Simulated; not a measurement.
# Pt6Al4Ge6, r2SCAN: a self-consistent calculation at fixed positions

Program: an electronic-structure code (development build), plane waves with its own PAW datasets. The cell is a known structure type with other elements put in, at an estimated volume. It was generated, and needn't be a real material.

## Input

Lengths are in Å, energies in eV and positions fractional. Keys for the starting density, mixing and convergence are left out.

```yaml
crystal:
  lattice:
    - [4.873524, 0.0, 0.0]
    - [-1.291674, 6.501416, 0.0]
    - [-2.155658, -2.008285, 7.284185]
  atoms:
    - { symbol: Pt, position: [0.0379, 0.29782, 0.41027] }
    - { symbol: Pt, position: [0.9621, 0.70218, 0.58973] }
    - { symbol: Pt, position: [0.13449, 0.31956, 0.05623] }
    - { symbol: Pt, position: [0.86551, 0.68044, 0.94377] }
    - { symbol: Pt, position: [0.36147, 0.02378, 0.22702] }
    - { symbol: Pt, position: [0.63853, 0.97622, 0.77298] }
    - { symbol: Al, position: [0.0633, 0.6522, 0.2757] }
    - { symbol: Al, position: [0.9367, 0.3478, 0.7243] }
    - { symbol: Al, position: [0.4058, 0.6734, 0.0383] }
    - { symbol: Al, position: [0.5942, 0.3266, 0.9617] }
    - { symbol: Ge, position: [0.2808, 0.0509, 0.5372] }
    - { symbol: Ge, position: [0.7192, 0.9491, 0.4628] }
    - { symbol: Ge, position: [0.5428, 0.4147, 0.3476] }
    - { symbol: Ge, position: [0.4572, 0.5853, 0.6524] }
    - { symbol: Ge, position: [0.8222, 0.0191, 0.1174] }
    - { symbol: Ge, position: [0.1778, 0.9809, 0.8826] }
kpoints:
  mp_grid: { grid: [4, 3, 3], shift: [0.5, 0.5, 0.0] }
magnetization:
  spin_polarized: false
scf:
  occupations: { method: gaussian, width: 0.0855 }
  lower_state_search: "off"
hamiltonian:
  pseudopotentials: { kind: paw }
  xc: r2scan
basis:
  ecutwfc: 500
```

## Result

- Free energy: -103199.6579 eV per cell, -6449.9786 eV per atom (its zero depends on the PAW datasets)
- Energy extrapolated to zero smearing: -103199.6467 eV per cell
- Valence electrons: 204
- k-points at the start of the run: 18
- Spin: not polarised

Electrons near each atom are the smooth valence density's integral over a sphere (radii in Å: Pt 1.40, Al 1.40, Ge 1.40). The spheres may overlap, only waves up to 11 Å⁻¹ are summed, and the values aren't ionic charges.

| Atom | Electrons |
|---|---|
| Pt 1 | 17.42 |
| Pt 2 | 17.42 |
| Pt 3 | 17.55 |
| Pt 4 | 17.55 |
| Pt 5 | 17.54 |
| Pt 6 | 17.54 |
| Al 7 | 2.23 |
| Al 8 | 2.23 |
| Al 9 | 2.48 |
| Al 10 | 2.48 |
| Ge 11 | 13.49 |
| Ge 12 | 13.49 |
| Ge 13 | 13.40 |
| Ge 14 | 13.40 |
| Ge 15 | 13.64 |
| Ge 16 | 13.64 |

Long-wave Fourier components of the smooth valence density, as its integral over the cell times exp(-iG·r), in electrons:

| h k l | d, Å | Re | Im |
|---|---|---|---|
| 0 0 1 | 7.284 | -9.46 | 0.00 |
| 0 1 0 | 6.268 | 31.5 | 0.00 |
| 0 1 -1 | 5.533 | 42.5 | 0.00 |
| 1 0 -1 | 4.563 | 23.4 | 0.00 |
| 1 0 0 | 4.520 | 11.8 | 0.00 |
| 1 -1 0 | 4.235 | 18.3 | 0.00 |
| 0 1 1 | 4.228 | -28.0 | 0.00 |
| 1 -1 -1 | 3.878 | -2.51 | 0.00 |
| 0 0 2 | 3.642 | 19.7 | 0.00 |
| 0 1 -2 | 3.591 | -19.7 | 0.00 |
| 1 1 -1 | 3.525 | 1.98 | 0.00 |
| 1 -1 1 | 3.477 | 8.23 | 0.00 |
| 1 0 -2 | 3.434 | 47.0 | 0.00 |
| 1 0 1 | 3.380 | 6.88 | 0.00 |

This state isn't known to be the ground state.
